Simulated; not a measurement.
# Sn4Se4, a composed functional: a self-consistent calculation at fixed positions

Program: an electronic-structure code (development build), plane waves with its own PAW datasets. The cell is a known structure type with other elements put in, then strained and with its atoms displaced. It was generated, and needn't be a real material.

## Input

Lengths are in Å, energies in eV and positions fractional. Keys for the starting density, mixing and convergence are left out.

```yaml
crystal:
  lattice:
    - [4.635086, -0.01966, -0.028989]
    - [-0.048345, 11.239332, -0.010551]
    - [-0.025366, -0.003754, 4.022098]
  atoms:
    - { symbol: Sn, position: [0.114659, 0.120636, 0.264021] }
    - { symbol: Sn, position: [0.892109, 0.880482, 0.724327] }
    - { symbol: Sn, position: [0.633217, 0.376142, 0.778831] }
    - { symbol: Sn, position: [0.365228, 0.618291, 0.274172] }
    - { symbol: Se, position: [0.500345, 0.853717, 0.236714] }
    - { symbol: Se, position: [0.495758, 0.148332, 0.751076] }
    - { symbol: Se, position: [0.016476, 0.648112, 0.75613] }
    - { symbol: Se, position: [0.002815, 0.35322, 0.254266] }
kpoints:
  mp_grid: { grid: [3, 1, 3], shift: [0, 0, 0] }
magnetization:
  spin_polarized: false
scf:
  occupations: { method: fermi_dirac }
hamiltonian:
  pseudopotentials: { kind: paw }
  xc:
    exchange: hjs_pbesol
    correlation: pbesol
    exx: { coeff: 0.26, omega: 0.234 }
basis:
  ecutwfc: 420
```

## Result

The hybrid ran on the mesh above. Its free energy and density were then corrected to a 4×2×5 mesh, by adding the change that a PBEsol run showed between the two meshes.

- Free energy: -45658.6207 eV per cell, -5707.3276 eV per atom (its zero depends on the PAW datasets)
- Valence electrons: 120
- k-points at the start of the run: 5
- Spin: not polarised

Electrons near each atom are the smooth valence density's integral over a sphere (radii in Å: Sn 1.40, Se 1.40). The spheres may overlap, only waves up to 11 Å⁻¹ are summed, and the values aren't ionic charges.

| Atom | Electrons |
|---|---|
| Sn 1 | 12.14 |
| Sn 2 | 12.12 |
| Sn 3 | 12.19 |
| Sn 4 | 12.18 |
| Se 5 | 15.05 |
| Se 6 | 15.10 |
| Se 7 | 15.14 |
| Se 8 | 15.11 |

Long-wave Fourier components of the smooth valence density, as its integral over the cell times exp(-iG·r), in electrons:

| h k l | d, Å | Re | Im |
|---|---|---|---|
| 0 1 0 | 11.239 | 0.14 | -0.44 |
| 0 2 0 | 5.620 | -12.9 | 0.20 |
| 1 0 0 | 4.635 | 1.97 | -2.36 |
| 1 -1 0 | 4.298 | -11.8 | 0.30 |
| 1 1 0 | 4.272 | -7.61 | 1.23 |
| 0 0 1 | 4.022 | -0.89 | -0.09 |
| 0 1 -1 | 3.789 | -1.27 | -1.47 |
| 0 1 1 | 3.784 | -1.32 | -1.04 |
| 0 3 0 | 3.746 | 0.29 | 0.94 |
| 1 -2 0 | 3.591 | 27.2 | -0.08 |
| 1 2 0 | 3.561 | -26.6 | 0.28 |
| 0 2 -1 | 3.274 | -10.3 | 3.33 |
| 0 2 1 | 3.268 | 9.23 | 1.40 |
| 1 0 -1 | 3.057 | 18.6 | 1.59 |

This state isn't known to be the ground state.
